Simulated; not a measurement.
# TiSi2, r2SCANh: a self-consistent calculation at fixed positions

Program: an electronic-structure code (development build), plane waves with its own PAW datasets. The cell is a known structure type with other elements put in, at an estimated volume. It was generated, and needn't be a real material.

## Input

Lengths are in Å, energies in eV and positions fractional. Keys for the starting density, mixing and convergence are left out.

```yaml
crystal:
  lattice:
    - [1.800909, 3.119261, 0.0]
    - [-1.800909, 3.119261, 0.0]
    - [0.0, 0.0, 3.838674]
  atoms:
    - { symbol: Ti, position: [0.0, 0.0, 0.0] }
    - { symbol: Si, position: [0.3333, 0.3334, 0.5] }
    - { symbol: Si, position: [0.6666, 0.6667, 0.5] }
kpoints:
  mp_grid: { grid: [4, 4, 3], shift: [0, 0, 0] }
magnetization:
  spin_polarized: false
scf:
  occupations: { method: fermi_dirac, width: 0.015 }
hamiltonian:
  pseudopotentials: { kind: paw }
  xc: r2scanh
basis:
  ecutwfc: 500
```

## Result

The hybrid ran on the mesh above. Its free energy and density were then corrected to a 6×6×5 mesh, by adding the change that an r2SCAN run showed between the two meshes.

- Free energy: -3780.5514 eV per cell, -1260.1838 eV per atom (its zero depends on the PAW datasets)
- Valence electrons: 20
- k-points at the start of the run: 14
- Spin: not polarised

Electrons near each atom are the smooth valence density's integral over a sphere (radii in Å: Ti 1.40, Si 1.40). The spheres may overlap, only waves up to 11 Å⁻¹ are summed, and the values aren't ionic charges.

| Atom | Electrons |
|---|---|
| Ti 1 | 10.81 |
| Si 2 | 4.37 |
| Si 3 | 4.37 |

Long-wave Fourier components of the smooth valence density, as its integral over the cell times exp(-iG·r), in electrons:

| h k l | d, Å | Re | Im |
|---|---|---|---|
| 0 0 1 | 3.839 | 4.81 | 0.00 |
| 1 0 0 | 3.119 | 6.24 | 0.00 |
| 0 1 0 | 3.119 | 6.24 | 0.00 |
| 1 1 0 | 3.119 | 6.24 | 0.00 |
| 1 0 1 | 2.421 | 6.44 | 0.00 |
| 1 0 -1 | 2.421 | 6.44 | 0.00 |
| 0 1 1 | 2.421 | 6.44 | 0.00 |
| 0 1 -1 | 2.421 | 6.44 | 0.00 |
| 1 1 1 | 2.421 | 6.44 | 0.00 |
| 1 1 -1 | 2.421 | 6.44 | 0.00 |
| 0 0 2 | 1.919 | 4.56 | 0.00 |
| 1 -1 0 | 1.801 | 3.84 | 0.00 |
| 2 1 0 | 1.801 | 3.84 | 0.00 |
| 1 2 0 | 1.801 | 3.84 | 0.00 |

This state isn't known to be the ground state.
